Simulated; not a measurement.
# SO2, a composed functional: a self-consistent calculation at fixed positions

Program: an electronic-structure code (development build), plane waves with its own PAW datasets. The cell is a known structure type with other elements put in, then strained and with its atoms displaced. It was generated, and needn't be a real material.

## Input

Lengths are in Å, energies in eV and positions fractional. Keys for the starting density, mixing and convergence are left out.

```yaml
crystal:
  lattice:
    - [0.012599, 2.538928, 2.572576]
    - [2.568716, 0.013119, 2.572056]
    - [2.576521, 2.546215, 0.005313]
  atoms:
    - { symbol: S, position: [0.055678, 0.954354, 0.993492] }
    - { symbol: O, position: [0.246916, 0.25731, 0.255454] }
    - { symbol: O, position: [0.707923, 0.770459, 0.756152] }
kpoints:
  mp_grid: { grid: [4, 4, 4], shift: [0, 0, 0] }
magnetization:
  spin_polarized: false
scf:
  occupations: { method: gaussian, width: 0.1284 }
hamiltonian:
  pseudopotentials: { kind: paw }
  xc:
    exchange: pbe
    correlation: pbe
    exx: { coeff: 0.441, omega: 0.281 }
basis:
  ecutwfc: 420
```

## Result

The hybrid ran on the mesh above. Its free energy and density were then corrected to a 6×6×6 mesh, by adding the change that a PBE run showed between the two meshes.

- Free energy: -2027.8540 eV per cell, -675.9513 eV per atom (its zero depends on the PAW datasets)
- Valence electrons: 18
- k-points at the start of the run: 36
- Spin: not polarised

Electrons near each atom are the smooth valence density's integral over a sphere (radii in Å: S 1.32, O 0.95). The spheres may overlap, only waves up to 11 Å⁻¹ are summed, and the values aren't ionic charges.

| Atom | Electrons |
|---|---|
| S 1 | 4.79 |
| O 2 | 5.50 |
| O 3 | 5.54 |

Long-wave Fourier components of the smooth valence density, as its integral over the cell times exp(-iG·r), in electrons:

| h k l | d, Å | Re | Im |
|---|---|---|---|
| 1 1 1 | 2.965 | 2.88 | -0.04 |
| 0 0 1 | 2.957 | 2.21 | 0.07 |
| 1 0 0 | 2.945 | 0.97 | -0.71 |
| 0 1 0 | 2.944 | 2.43 | 0.46 |
| 1 1 0 | 2.570 | -6.21 | -0.53 |
| 0 1 1 | 2.566 | -6.27 | 1.48 |
| 1 0 1 | 2.536 | -6.18 | -1.28 |
| 1 2 1 | 1.817 | 5.52 | -0.24 |
| 1 0 -1 | 1.814 | 5.39 | 0.76 |
| 1 1 2 | 1.811 | 5.50 | -0.09 |
| 2 1 1 | 1.807 | 5.30 | 0.67 |
| 0 1 -1 | 1.803 | 5.45 | -0.15 |
| 1 -1 0 | 1.797 | 5.17 | 0.91 |
| 1 2 2 | 1.550 | -0.05 | 0.04 |

This state isn't known to be the ground state.
